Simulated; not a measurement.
# Zn2Mn4O8, PBE: a self-consistent calculation at fixed positions

Program: an electronic-structure code (development build), plane waves with its own PAW datasets. The cell is strained, with displaced atoms. It was generated, and needn't be a real material.

## Input

Lengths are in Å, energies in eV and positions fractional. Keys for the starting density, mixing and convergence are left out.

```yaml
crystal:
  lattice:
    - [0.086342, 5.570967, 0.09241]
    - [5.588237, 0.086342, 0.062388]
    - [2.786939, 2.754074, -4.459888]
  atoms:
    - { symbol: Zn, position: [0.984448, 0.003672, 0.996799] }
    - { symbol: Zn, position: [0.779031, 0.244442, 0.466552] }
    - { symbol: Mn, position: [0.867986, 0.635456, 0.740258] }
    - { symbol: Mn, position: [0.378055, 0.654199, 0.241153] }
    - { symbol: Mn, position: [0.364558, 0.614643, 0.770548] }
    - { symbol: Mn, position: [0.37894, 0.121939, 0.248214] }
    - { symbol: O, position: [0.629894, 0.434491, 0.202142] }
    - { symbol: O, position: [0.122557, 0.419424, 0.739447] }
    - { symbol: O, position: [0.139095, 0.396577, 0.250826] }
    - { symbol: O, position: [0.165598, 0.88711, 0.723039] }
    - { symbol: O, position: [0.123627, 0.856761, 0.268891] }
    - { symbol: O, position: [0.586619, 0.399788, 0.802109] }
    - { symbol: O, position: [0.56494, 0.868112, 0.304883] }
    - { symbol: O, position: [0.596408, 0.841759, 0.802615] }
kpoints:
  mp_grid: { grid: [4, 4, 4], shift: [0.0, 0.0, 0.0] }
magnetization:
  spin_polarized: false
scf:
  occupations: { method: fermi_dirac }
  lower_state_search: "off"
hamiltonian:
  pseudopotentials: { kind: paw }
  xc: pbe
basis:
  ecutwfc: 420
```

## Result

- Free energy: -26769.3709 eV per cell, -1912.0979 eV per atom (its zero depends on the PAW datasets)
- Energy extrapolated to zero smearing: -26769.0345 eV per cell
- Valence electrons: 132
- k-points at the start of the run: 36
- Spin: not polarised

Electrons near each atom are the smooth valence density's integral over a sphere (radii in Å: Zn 1.40, Mn 1.40, O 0.95). The spheres may overlap, only waves up to 11 Å⁻¹ are summed, and the values aren't ionic charges.

| Atom | Electrons |
|---|---|
| Zn 1 | 11.81 |
| Zn 2 | 11.87 |
| Mn 3 | 15.57 |
| Mn 4 | 15.97 |
| Mn 5 | 16.07 |
| Mn 6 | 15.53 |
| O 7 | 5.72 |
| O 8 | 5.74 |
| O 9 | 5.76 |
| O 10 | 5.73 |
| O 11 | 5.76 |
| O 12 | 5.80 |
| O 13 | 5.81 |
| O 14 | 5.74 |

Long-wave Fourier components of the smooth valence density, as the integral over the cell of the density times exp(-iG·r), in electrons:

| h k l | d, Å | Re | Im |
|---|---|---|---|
| 1 0 0 | 4.815 | -9.93 | -11.2 |
| 0 1 0 | 4.802 | -9.71 | 14.2 |
| 0 1 1 | 4.711 | -12.8 | -11.0 |
| 1 0 1 | 4.677 | -12.0 | 9.89 |
| 0 0 1 | 4.535 | 3.21 | -2.04 |
| 1 1 1 | 4.004 | 0.24 | 0.21 |
| 1 -1 0 | 3.884 | -1.99 | 3.30 |
| 1 1 0 | 3.061 | 16.7 | -4.80 |
| 1 -1 -1 | 2.961 | 17.8 | -5.36 |
| 1 1 2 | 2.945 | 16.6 | 4.67 |
| 1 -1 1 | 2.939 | 17.7 | 5.45 |
| 0 2 1 | 2.793 | 16.9 | 4.37 |
| 2 0 1 | 2.783 | 16.1 | -2.97 |
| 1 0 -1 | 2.694 | 13.2 | -18.9 |

This state isn't known to be the ground state. Spin polarisation was switched off, and a magnetic state may lie much lower.
